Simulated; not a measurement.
# H4K2N2, r2SCAN: a self-consistent calculation at fixed positions

Program: an electronic-structure code (development build), plane waves with its own PAW datasets. The cell is strained, with displaced atoms. It was generated, and needn't be a real material.

## Input

Lengths are in Å, energies in eV and positions fractional. Keys for the starting density, mixing and convergence are left out.

```yaml
crystal:
  lattice:
    - [4.567733, -0.047377, 0.020173]
    - [-0.040331, 3.861128, -0.010926]
    - [-0.599132, -0.01083, 6.258018]
  atoms:
    - { symbol: H, position: [0.296027, 0.045495, 0.87775] }
    - { symbol: H, position: [0.712408, 0.541762, 0.118834] }
    - { symbol: H, position: [0.708625, 0.966133, 0.117741] }
    - { symbol: H, position: [0.294486, 0.461265, 0.884456] }
    - { symbol: K, position: [0.226535, 0.246846, 0.29379] }
    - { symbol: K, position: [0.776651, 0.756532, 0.700818] }
    - { symbol: "N", position: [0.289242, 0.249931, 0.778582] }
    - { symbol: "N", position: [0.714318, 0.755364, 0.224969] }
kpoints:
  mp_grid: { grid: [4, 5, 3], shift: [0.5, 0.0, 0.5] }
magnetization:
  spin_polarized: false
scf:
  occupations: { method: fermi_dirac, width: 0.0894 }
  lower_state_search: "off"
hamiltonian:
  pseudopotentials: { kind: paw }
  xc: r2scan
basis:
  ecutwfc: 500
```

## Result

- Free energy: -3921.5813 eV per cell, -490.1977 eV per atom (its zero depends on the PAW datasets)
- Energy extrapolated to zero smearing: -3921.5813 eV per cell
- Valence electrons: 32
- k-points at the start of the run: 30
- Spin: not polarised

Electrons near each atom are the smooth valence density's integral over a sphere (radii in Å: H 0.66, K 1.40, N 1.02). The spheres may overlap, only waves up to 11 Å⁻¹ are summed, and the values aren't ionic charges.

| Atom | Electrons |
|---|---|
| H 1 | 1.00 |
| H 2 | 0.91 |
| H 3 | 0.91 |
| H 4 | 0.93 |
| K 5 | 7.83 |
| K 6 | 7.83 |
| N 7 | 5.18 |
| N 8 | 5.12 |

Long-wave Fourier components of the smooth valence density, as the integral over the cell of the density times exp(-iG·r), in electrons:

| h k l | d, Å | Re | Im |
|---|---|---|---|
| 0 0 1 | 6.261 | -0.29 | -0.08 |
| 1 0 0 | 4.548 | -0.77 | 0.01 |
| 0 1 0 | 3.861 | 0.52 | -0.06 |
| 1 0 -1 | 3.850 | 0.35 | -0.24 |
| 1 0 1 | 3.530 | -2.95 | -0.26 |
| 0 1 -1 | 3.294 | 2.16 | -0.28 |
| 0 1 1 | 3.278 | -2.34 | -0.30 |
| 0 0 2 | 3.130 | -15.7 | -0.14 |
| 1 -1 0 | 2.974 | 17.4 | 0.04 |
| 1 1 0 | 2.913 | -17.1 | 0.42 |
| 1 -1 -1 | 2.746 | -4.12 | 0.03 |
| 1 1 -1 | 2.706 | 4.29 | -0.10 |
| 1 0 -2 | 2.696 | -8.75 | 0.31 |
| 1 -1 1 | 2.631 | 1.50 | 0.00 |

This state isn't known to be the ground state.
